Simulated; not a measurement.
# La2Ni2O6, PBE +U: a self-consistent calculation at fixed positions

Program: an electronic-structure code (development build), plane waves with its own PAW datasets. The cell matches entry 1000307 of the Crystallography Open Database, at 1.025 times its volume per atom.

## Input

Lengths are in Å, energies in eV and positions fractional. Keys for the starting density, mixing and convergence are left out.

```yaml
crystal:
  lattice:
    - [2.74919669, 1.5872496, 4.40294927]
    - [-2.74919669, 1.5872496, 4.40294927]
    - [0.0, -3.1744992, 4.40294927]
  atoms:
    - { symbol: La, position: [0.25, 0.25, 0.25] }
    - { symbol: La, position: [0.75, 0.75, 0.75] }
    - { symbol: Ni, position: [0.0, 0.0, 0.0], spin: 2.0 }
    - { symbol: Ni, position: [0.5, 0.5, 0.5], spin: 2.0 }
    - { symbol: O, position: [0.7968, 0.7032, 0.25] }
    - { symbol: O, position: [0.25, 0.7968, 0.7032] }
    - { symbol: O, position: [0.7032, 0.25, 0.7968] }
    - { symbol: O, position: [0.2032, 0.2968, 0.75] }
    - { symbol: O, position: [0.75, 0.2032, 0.2968] }
    - { symbol: O, position: [0.2968, 0.75, 0.2032] }
kpoints:
  mp_grid: { grid: [4, 4, 4], shift: [0.0, 0.0, 0.0] }
magnetization:
  spin_polarized: true
scf:
  occupations: { method: gaussian, width: 0.0171 }
hamiltonian:
  pseudopotentials: { kind: paw }
  xc: pbe
  hubbard:
    projectors: all-electron-ortho-atomic
    sites: [{ species: Ni, l: d, u_eff: 5.88 }]
basis:
  ecutwfc: 420
```

## Result

- Free energy: -27586.3698 eV per cell, -2758.6370 eV per atom (its zero depends on the PAW datasets)
- Energy extrapolated to zero smearing: -27586.3691 eV per cell
- Valence electrons: 94
- k-points at the start of the run: 13
- Spin: collinear
- Total spin moment of the cell: about 2.0 μB

Electrons near each atom are the smooth valence density's integral over a sphere (radii in Å: La 1.40, Ni 1.38, O 0.95). The spheres may overlap, only waves up to 11 Å⁻¹ are summed, and the values aren't ionic charges. The spin moments are the program's own, from other spheres that don't overlap.

| Atom | Electrons | Spin moment, μB |
|---|---|---|
| La 1 | 8.14 | 0.00 |
| La 2 | 8.14 | 0.00 |
| Ni 3 | 18.43 | 1.30 |
| Ni 4 | 18.43 | 1.30 |
| O 5 | 5.67 | -0.12 |
| O 6 | 5.67 | -0.12 |
| O 7 | 5.67 | -0.12 |
| O 8 | 5.67 | -0.12 |
| O 9 | 5.67 | -0.12 |
| O 10 | 5.67 | -0.12 |

Long-wave Fourier components of the smooth valence density, as its integral over the cell times exp(-iG·r), in electrons:

| h k l | d, Å | Re | Im |
|---|---|---|---|
| 1 0 1 | 3.862 | 27.5 | 0.00 |
| 1 1 0 | 3.862 | 27.5 | 0.00 |
| 0 1 1 | 3.862 | 27.5 | 0.00 |
| 1 0 -1 | 2.749 | 23.3 | 0.00 |
| 0 1 -1 | 2.749 | 23.3 | 0.00 |
| 1 -1 0 | 2.749 | 23.3 | 0.00 |
| 1 1 2 | 2.714 | 24.5 | 0.00 |
| 1 2 1 | 2.714 | 24.5 | 0.00 |
| 2 1 1 | 2.714 | 24.5 | 0.00 |
| 1 0 2 | 2.332 | -8.32 | 0.00 |
| 2 0 1 | 2.332 | 8.32 | 0.00 |
| 2 1 0 | 2.332 | -8.32 | 0.00 |
| 0 1 2 | 2.332 | 8.32 | 0.00 |
| 0 2 1 | 2.332 | -8.32 | 0.00 |

This state isn't known to be the ground state.
